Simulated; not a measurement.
# W, a composed functional: a self-consistent calculation at fixed positions

Program: an electronic-structure code (development build), plane waves with its own PAW datasets. The cell matches entry 9006501 of the Crystallography Open Database, at 1.044 times its volume per atom.

## Input

Lengths are in Å, energies in eV and positions fractional. Keys for the starting density, mixing and convergence are left out.

```yaml
crystal:
  lattice:
    - [-1.6242926, 1.6242926, 1.6242926]
    - [1.6242926, -1.6242926, 1.6242926]
    - [1.6242926, 1.6242926, -1.6242926]
  atoms:
    - { symbol: W, position: [0.0, 0.0, 0.0], spin: 1.0 }
kpoints:
  mp_grid: { grid: [5, 5, 5], shift: [0, 0, 0] }
magnetization:
  spin_polarized: true
scf:
  occupations: { method: fermi_dirac }
hamiltonian:
  pseudopotentials: { kind: paw }
  xc:
    exchange: pbe
    correlation: pbe
    exx: [{ coeff: 0.257, omega: 0.604 }, { coeff: 0.124 }]
basis:
  ecutwfc: 420
```

## Result

The hybrid ran on the mesh above. Its free energy and density were then corrected to a 8×8×8 mesh, by adding the change that a PBE run showed between the two meshes.

- Free energy: -10384.5004 eV per cell, -10384.5004 eV per atom (its zero depends on the PAW datasets)
- Valence electrons: 14
- k-points at the start of the run: 10
- Spin: collinear, with every site's spin moment under 0.01 μB

Electrons near each atom are the smooth valence density's integral over a sphere (radii in Å: W 1.40). The spheres may overlap, only waves up to 11 Å⁻¹ are summed, and the values aren't ionic charges.

| Atom | Electrons |
|---|---|
| W 1 | 12.43 |

Long-wave Fourier components of the smooth valence density, as its integral over the cell times exp(-iG·r), in electrons:

| h k l | d, Å | Re | Im |
|---|---|---|---|
| 0 0 1 | 2.297 | 4.94 | 0.00 |
| 0 1 0 | 2.297 | 4.94 | 0.00 |
| 0 1 -1 | 2.297 | 4.94 | 0.00 |
| 1 0 0 | 2.297 | 4.94 | 0.00 |
| 1 0 -1 | 2.297 | 4.94 | 0.00 |
| 1 -1 0 | 2.297 | 4.94 | 0.00 |
| 1 1 -1 | 1.624 | 2.29 | 0.00 |
| 1 -1 1 | 1.624 | 2.29 | 0.00 |
| 1 -1 -1 | 1.624 | 2.29 | 0.00 |
| 0 1 1 | 1.326 | 1.15 | 0.00 |
| 0 1 -2 | 1.326 | 1.15 | 0.00 |
| 0 2 -1 | 1.326 | 1.15 | 0.00 |
| 1 0 1 | 1.326 | 1.15 | 0.00 |
| 1 0 -2 | 1.326 | 1.15 | 0.00 |

This state isn't known to be the ground state.
